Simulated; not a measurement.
# F2O2Cu2Se2, r2SCAN: a self-consistent calculation at fixed positions

Program: an electronic-structure code (development build), plane waves with its own PAW datasets. The cell is a known structure type with other elements put in, at an estimated volume. It was generated, and needn't be a real material.

## Input

Lengths are in Å, energies in eV and positions fractional. Keys for the starting density, mixing and convergence are left out.

```yaml
crystal:
  lattice:
    - [3.52462516, 0.0, 0.0]
    - [0.0, 3.52462516, 0.0]
    - [0.0, 0.0, 7.71329599]
  atoms:
    - { symbol: F, position: [0.25, 0.75, 0.5] }
    - { symbol: F, position: [0.75, 0.25, 0.5] }
    - { symbol: O, position: [0.25, 0.25, 0.1708] }
    - { symbol: O, position: [0.75, 0.75, 0.8292] }
    - { symbol: Cu, position: [0.25, 0.75, 0.0] }
    - { symbol: Cu, position: [0.75, 0.25, 0.0] }
    - { symbol: Se, position: [0.25, 0.25, 0.6646] }
    - { symbol: Se, position: [0.75, 0.75, 0.3354] }
kpoints:
  mp_grid: { grid: [5, 5, 3], shift: [0.5, 0.5, 0.5] }
magnetization:
  spin_polarized: true
scf:
  occupations: { method: fermi_dirac }
hamiltonian:
  pseudopotentials: { kind: paw }
  xc: r2scan
basis:
  ecutwfc: 500
```

## Result

- Free energy: -26961.9573 eV per cell, -3370.2447 eV per atom (its zero depends on the PAW datasets)
- Energy extrapolated to zero smearing: -26961.8806 eV per cell
- Valence electrons: 96
- k-points at the start of the run: 12
- Spin: collinear, with every site's spin moment under 0.01 μB

Electrons near each atom are the smooth valence density's integral over a sphere (radii in Å: F 0.96, O 0.95, Cu 1.40, Se 1.40). The spheres may overlap, only waves up to 11 Å⁻¹ are summed, and the values aren't ionic charges.

| Atom | Electrons |
|---|---|
| F 1 | 6.72 |
| F 2 | 6.72 |
| O 3 | 5.47 |
| O 4 | 5.47 |
| Cu 5 | 18.60 |
| Cu 6 | 18.60 |
| Se 7 | 14.69 |
| Se 8 | 14.69 |

Long-wave Fourier components of the smooth valence density, as its integral over the cell times exp(-iG·r), in electrons:

| h k l | d, Å | Re | Im |
|---|---|---|---|
| 0 0 1 | 7.713 | 13.1 | 0.00 |
| 0 0 2 | 3.857 | 26.5 | 0.00 |
| 0 1 1 | 3.206 | 11.0 | 0.00 |
| 0 1 -1 | 3.206 | -11.0 | 0.00 |
| 1 0 1 | 3.206 | 11.0 | 0.00 |
| 1 0 -1 | 3.206 | -11.0 | 0.00 |
| 0 1 2 | 2.602 | -23.7 | 0.00 |
| 0 1 -2 | 2.602 | 23.7 | 0.00 |
| 1 0 2 | 2.602 | -23.7 | 0.00 |
| 1 0 -2 | 2.602 | 23.7 | 0.00 |
| 0 0 3 | 2.571 | 28.7 | 0.00 |
| 1 1 0 | 2.492 | 9.64 | 0.00 |
| 1 -1 0 | 2.492 | -9.64 | 0.00 |
| 1 1 1 | 2.372 | 22.2 | 0.00 |

This state isn't known to be the ground state.
